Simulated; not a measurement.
# Ba8Sb16, PBE: a self-consistent calculation at fixed positions

Program: an electronic-structure code (development build), plane waves with its own PAW datasets. The cell is strained, with displaced atoms. It was generated, and needn't be a real material.

## Input

Lengths are in Å, energies in eV and positions fractional. Keys for the starting density, mixing and convergence are left out.

```yaml
crystal:
  lattice:
    - [10.239111, -0.016133, -0.012327]
    - [-0.013578, 8.631943, -0.007242]
    - [3.240285, -0.012803, 9.12932]
  atoms:
    - { symbol: Ba, position: [0.078181, 0.121461, 0.27779] }
    - { symbol: Ba, position: [0.061468, 0.62581, 0.271966] }
    - { symbol: Ba, position: [0.570969, 0.129026, 0.271574] }
    - { symbol: Ba, position: [0.572892, 0.628433, 0.287869] }
    - { symbol: Ba, position: [0.428467, 0.382237, 0.716105] }
    - { symbol: Ba, position: [0.434734, 0.863311, 0.714152] }
    - { symbol: Ba, position: [0.932343, 0.386126, 0.727846] }
    - { symbol: Ba, position: [0.935263, 0.885986, 0.706496] }
    - { symbol: Sb, position: [0.406722, 0.135728, 0.021274] }
    - { symbol: Sb, position: [0.404869, 0.617211, 0.02705] }
    - { symbol: Sb, position: [0.902039, 0.125497, 0.015377] }
    - { symbol: Sb, position: [0.892805, 0.623968, 0.042871] }
    - { symbol: Sb, position: [0.104822, 0.370398, 0.972385] }
    - { symbol: Sb, position: [0.097342, 0.873207, 0.986279] }
    - { symbol: Sb, position: [0.586822, 0.378099, 0.986912] }
    - { symbol: Sb, position: [0.594173, 0.865609, 0.987522] }
    - { symbol: Sb, position: [0.215746, 0.117013, 0.614227] }
    - { symbol: Sb, position: [0.224123, 0.623926, 0.596892] }
    - { symbol: Sb, position: [0.722561, 0.127922, 0.608542] }
    - { symbol: Sb, position: [0.706535, 0.616781, 0.604554] }
    - { symbol: Sb, position: [0.287907, 0.386346, 0.388968] }
    - { symbol: Sb, position: [0.285249, 0.870982, 0.400513] }
    - { symbol: Sb, position: [0.77215, 0.386984, 0.397211] }
    - { symbol: Sb, position: [0.780809, 0.878693, 0.388627] }
kpoints:
  mp_grid: { grid: [2, 2, 2], shift: [0.5, 0.0, 0.5] }
magnetization:
  spin_polarized: false
scf:
  occupations: { method: gaussian, width: 0.0111 }
  lower_state_search: "off"
hamiltonian:
  pseudopotentials: { kind: paw }
  xc: pbe
basis:
  ecutwfc: 420
```

## Result

- Free energy: -151364.5392 eV per cell, -6306.8558 eV per atom (its zero depends on the PAW datasets)
- Energy extrapolated to zero smearing: -151364.5392 eV per cell
- Valence electrons: 320
- k-points at the start of the run: 4
- Spin: not polarised

Electrons near each atom are the smooth valence density's integral over a sphere (radii in Å: Ba 1.40, Sb 1.40). The spheres may overlap, only waves up to 11 Å⁻¹ are summed, and the values aren't ionic charges.

| Atom | Electrons |
|---|---|
| Ba 1 | 7.39 |
| Ba 2 | 7.42 |
| Ba 3 | 7.41 |
| Ba 4 | 7.44 |
| Ba 5 | 7.42 |
| Ba 6 | 7.40 |
| Ba 7 | 7.40 |
| Ba 8 | 7.40 |
| Sb 9 | 13.14 |
| Sb 10 | 13.16 |
| Sb 11 | 13.10 |
| Sb 12 | 13.10 |
| Sb 13 | 13.09 |
| Sb 14 | 13.09 |
| Sb 15 | 13.20 |
| Sb 16 | 13.10 |
| Sb 17 | 13.11 |
| Sb 18 | 13.20 |
| Sb 19 | 13.10 |
| Sb 20 | 13.17 |
| Sb 21 | 13.12 |
| Sb 22 | 13.16 |
| Sb 23 | 13.17 |
| Sb 24 | 13.11 |

Long-wave Fourier components of the smooth valence density, as the integral over the cell of the density times exp(-iG·r), in electrons:

| h k l | d, Å | Re | Im |
|---|---|---|---|
| 1 0 0 | 9.653 | -4.46 | -0.22 |
| 0 0 1 | 9.133 | 9.59 | -3.79 |
| 0 1 0 | 8.632 | -4.12 | 1.45 |
| 1 0 1 | 8.123 | 3.03 | 0.56 |
| 1 -1 0 | 6.442 | 5.79 | 0.22 |
| 1 1 0 | 6.427 | 4.59 | -0.82 |
| 0 1 -1 | 6.279 | -3.67 | -5.85 |
| 0 1 1 | 6.268 | 4.27 | -1.75 |
| 1 -1 1 | 5.926 | -0.73 | -0.19 |
| 1 1 1 | 5.905 | -0.03 | 5.13 |
| 1 0 -1 | 5.747 | -1.75 | -1.11 |
| 2 0 1 | 5.013 | 93.5 | 0.21 |
| 2 0 0 | 4.827 | -22.3 | -0.82 |
| 1 0 2 | 4.791 | -2.00 | -1.17 |

This state isn't known to be the ground state.
